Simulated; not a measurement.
# P4Se4Hg6, a composed functional: a self-consistent calculation at fixed positions

Program: an electronic-structure code (development build), plane waves with its own PAW datasets. The cell is a known structure type with other elements put in, at an estimated volume. It was generated, and needn't be a real material.

## Input

Lengths are in Å, energies in eV and positions fractional. Keys for the starting density, mixing and convergence are left out.

```yaml
crystal:
  lattice:
    - [-4.233071, 4.233071, 4.233071]
    - [4.233071, -4.233071, 4.233071]
    - [4.233071, 4.233071, -4.233071]
  atoms:
    - { symbol: P, position: [0.08, 0.08, 0.08] }
    - { symbol: P, position: [0.5, 0.0, 0.42] }
    - { symbol: P, position: [0.42, 0.5, 0.0] }
    - { symbol: P, position: [0.0, 0.42, 0.5] }
    - { symbol: Se, position: [0.576, 0.576, 0.576] }
    - { symbol: Se, position: [0.5, 0.0, 0.924] }
    - { symbol: Se, position: [0.924, 0.5, 0.0] }
    - { symbol: Se, position: [0.0, 0.924, 0.5] }
    - { symbol: Hg, position: [0.25, 0.578, 0.328] }
    - { symbol: Hg, position: [0.75, 0.922, 0.172] }
    - { symbol: Hg, position: [0.328, 0.25, 0.578] }
    - { symbol: Hg, position: [0.172, 0.75, 0.922] }
    - { symbol: Hg, position: [0.578, 0.328, 0.25] }
    - { symbol: Hg, position: [0.922, 0.172, 0.75] }
kpoints:
  mp_grid: { grid: [3, 3, 3], shift: [0.5, 0.5, 0.5] }
magnetization:
  spin_polarized: false
scf:
  occupations: { method: fermi_dirac, width: 0.0681 }
  lower_state_search: "off"
hamiltonian:
  pseudopotentials: { kind: paw }
  xc: { exchange: r2scan, correlation: pbesol }
basis:
  ecutwfc: 500
```

## Result

- Free energy: -108026.6117 eV per cell, -7716.1865 eV per atom (its zero depends on the PAW datasets)
- Energy extrapolated to zero smearing: -108026.5142 eV per cell
- Valence electrons: 204
- k-points at the start of the run: 4
- Spin: not polarised

Electrons near each atom are the smooth valence density's integral over a sphere (radii in Å: P 1.39, Se 1.40, Hg 1.40). The spheres may overlap, only waves up to 11 Å⁻¹ are summed, and the values aren't ionic charges.

| Atom | Electrons |
|---|---|
| P 1 | 4.25 |
| P 2 | 4.25 |
| P 3 | 4.25 |
| P 4 | 4.25 |
| Se 5 | 15.18 |
| Se 6 | 15.18 |
| Se 7 | 15.18 |
| Se 8 | 15.18 |
| Hg 9 | 18.71 |
| Hg 10 | 18.71 |
| Hg 11 | 18.71 |
| Hg 12 | 18.71 |
| Hg 13 | 18.71 |
| Hg 14 | 18.71 |

Long-wave Fourier components of the smooth valence density, as its integral over the cell times exp(-iG·r), in electrons:

| h k l | d, Å | Re | Im |
|---|---|---|---|
| 0 0 1 | 5.987 | 0.00 | -4.97 |
| 0 1 0 | 5.987 | 0.00 | -4.97 |
| 0 1 -1 | 5.987 | 0.00 | 4.97 |
| 1 0 0 | 5.987 | 0.00 | -4.97 |
| 1 0 -1 | 5.987 | 0.00 | -4.97 |
| 1 -1 0 | 5.987 | 0.00 | 4.97 |
| 1 1 -1 | 4.233 | -52.6 | 0.00 |
| 1 -1 1 | 4.233 | -52.6 | 0.00 |
| 1 -1 -1 | 4.233 | -52.6 | 0.00 |
| 2 -1 0 | 3.456 | -16.9 | 25.9 |
| 0 1 1 | 3.456 | 16.9 | 25.9 |
| 0 1 -2 | 3.456 | 16.9 | 25.9 |
| 0 2 -1 | 3.456 | -16.9 | 25.9 |
| 1 0 1 | 3.456 | 16.9 | 25.9 |

This state isn't known to be the ground state.
